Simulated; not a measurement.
# Gd2Cu2Ga6, PBE: a self-consistent calculation at fixed positions

Program: an electronic-structure code (development build), plane waves with its own PAW datasets. The cell matches entry 4344617 of the Crystallography Open Database, at 0.998 times its volume per atom.

## Input

Lengths are in Å, energies in eV and positions fractional. Keys for the starting density, mixing and convergence are left out.

```yaml
crystal:
  lattice:
    - [-4.11630082, 4.11630082, 10.52579793]
    - [2.05815041, -2.05815041, 5.26289896]
    - [2.05815041, 2.05815041, -5.26289896]
  atoms:
    - { symbol: Gd, position: [0.058045, 0.11609, 0.0] }
    - { symbol: Gd, position: [0.558045, 0.11609, 0.0] }
    - { symbol: Cu, position: [0.25705, 0.5141, 0.0] }
    - { symbol: Cu, position: [0.75705, 0.5141, 0.0] }
    - { symbol: Ga, position: [0.433135, 0.36627, 0.5] }
    - { symbol: Ga, position: [0.933135, 0.36627, 0.5] }
    - { symbol: Ga, position: [0.183135, 0.86627, 0.5] }
    - { symbol: Ga, position: [0.683135, 0.86627, 0.5] }
    - { symbol: Ga, position: [0.36795, 0.7359, 0.0] }
    - { symbol: Ga, position: [0.86795, 0.7359, 0.0] }
kpoints:
  mp_grid: { grid: [3, 5, 6], shift: [0.0, 0.0, 0.5] }
magnetization:
  spin_polarized: true
scf:
  occupations: { method: gaussian, width: 0.1282 }
hamiltonian:
  pseudopotentials: { kind: paw }
  xc: pbe
basis:
  ecutwfc: 420
```

## Result

- Free energy: -54617.2400 eV per cell, -5461.7240 eV per atom (its zero depends on the PAW datasets)
- Energy extrapolated to zero smearing: -54617.2239 eV per cell
- Valence electrons: 152
- k-points at the start of the run: 45
- Spin: collinear
- Total spin moment of the cell: about 14.1 μB

Electrons near each atom are the smooth valence density's integral over a sphere (radii in Å: Gd 1.40, Cu 1.40, Ga 1.40). The spheres may overlap, only waves up to 11 Å⁻¹ are summed, and the values aren't ionic charges. The spin moments are the program's own, from other spheres that don't overlap.

| Atom | Electrons | Spin moment, μB |
|---|---|---|
| Gd 1 | 15.77 | 6.97 |
| Gd 2 | 15.77 | 6.97 |
| Cu 3 | 18.75 | 0.01 |
| Cu 4 | 18.75 | 0.01 |
| Ga 5 | 12.21 | -0.01 |
| Ga 6 | 12.21 | -0.01 |
| Ga 7 | 12.21 | -0.01 |
| Ga 8 | 12.21 | -0.01 |
| Ga 9 | 12.44 | -0.01 |
| Ga 10 | 12.44 | -0.01 |

Long-wave Fourier components of the smooth valence density, as its integral over the cell times exp(-iG·r), in electrons:

| h k l | d, Å | Re | Im |
|---|---|---|---|
| 2 1 -1 | 5.263 | 10.0 | 5.89 |
| 2 0 0 | 3.834 | -15.2 | 6.68 |
| 0 1 0 | 3.834 | -15.2 | 6.68 |
| 2 0 -1 | 3.834 | -15.2 | 6.68 |
| 0 1 -1 | 3.834 | -15.2 | 6.68 |
| 0 0 1 | 2.911 | 30.9 | 0.00 |
| 2 -1 0 | 2.911 | 30.9 | 0.00 |
| 4 1 -1 | 2.670 | -32.8 | -24.4 |
| 2 2 -1 | 2.670 | -32.8 | -24.4 |
| 4 1 -2 | 2.670 | -32.8 | -24.4 |
| 2 2 -2 | 2.670 | -32.8 | -24.3 |
| 4 2 -2 | 2.631 | -9.30 | -15.1 |
| 2 1 0 | 2.547 | 15.7 | -58.0 |
| 4 0 -1 | 2.547 | 15.6 | -57.9 |

This state isn't known to be the ground state.
